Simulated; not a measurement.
# Ag4Lu, a composed functional: a self-consistent calculation at fixed positions

Program: an electronic-structure code (development build), plane waves with its own PAW datasets. The cell is strained, with displaced atoms. It was generated, and needn't be a real material.

## Input

Lengths are in Å, energies in eV and positions fractional. Keys for the starting density, mixing and convergence are left out.

```yaml
crystal:
  lattice:
    - [-0.012619, -0.021484, 4.275545]
    - [3.461977, -3.380979, 2.144882]
    - [3.478998, 3.38538, -2.165124]
  atoms:
    - { symbol: Ag, position: [0.376859, 0.804623, 0.602259] }
    - { symbol: Ag, position: [0.235231, 0.3851, 0.795733] }
    - { symbol: Ag, position: [0.592554, 0.199891, 0.401515] }
    - { symbol: Ag, position: [0.819297, 0.607514, 0.210149] }
    - { symbol: Lu, position: [0.994331, 0.0105, 0.003437] }
kpoints:
  mp_grid: { grid: [5, 4, 4], shift: [0.5, 0.5, 0.0] }
magnetization:
  spin_polarized: false
scf:
  occupations: { method: fermi_dirac }
  lower_state_search: "off"
hamiltonian:
  pseudopotentials: { kind: paw }
  xc: { exchange: { rpw86: 0.34, slater: 0.66 }, correlation: pbe }
basis:
  ecutwfc: 420
```

## Result

- Free energy: -44479.2599 eV per cell, -8895.8520 eV per atom (its zero depends on the PAW datasets)
- Energy extrapolated to zero smearing: -44479.2276 eV per cell
- Valence electrons: 101
- k-points at the start of the run: 40
- Spin: not polarised

Electrons near each atom are the smooth valence density's integral over a sphere (radii in Å: Ag 1.40, Lu 1.40). The spheres may overlap, only waves up to 11 Å⁻¹ are summed, and the values aren't ionic charges.

| Atom | Electrons |
|---|---|
| Ag 1 | 18.03 |
| Ag 2 | 18.03 |
| Ag 3 | 18.04 |
| Ag 4 | 18.01 |
| Lu 5 | 22.82 |

Long-wave Fourier components of the smooth valence density, as its integral over the cell times exp(-iG·r), in electrons:

| h k l | d, Å | Re | Im |
|---|---|---|---|
| 0 0 1 | 4.840 | 3.66 | -0.31 |
| 0 1 0 | 4.834 | 6.82 | -2.11 |
| 1 0 -1 | 3.650 | 1.95 | 5.63 |
| 1 1 0 | 3.631 | 5.45 | 3.67 |
| 1 1 -1 | 3.628 | 4.73 | -3.60 |
| 1 0 0 | 3.595 | 4.09 | -2.70 |
| 0 1 1 | 3.470 | 7.25 | -0.97 |
| 0 1 -1 | 3.372 | 3.84 | -1.78 |
| 1 0 -2 | 2.515 | 7.58 | 4.23 |
| 1 -1 -1 | 2.502 | 57.3 | 0.76 |
| 1 2 0 | 2.501 | 57.8 | -2.67 |
| 1 1 1 | 2.491 | 4.87 | 2.38 |
| 1 1 -2 | 2.488 | 57.6 | 0.08 |
| 1 2 -1 | 2.481 | 5.66 | -3.30 |

This state isn't known to be the ground state.
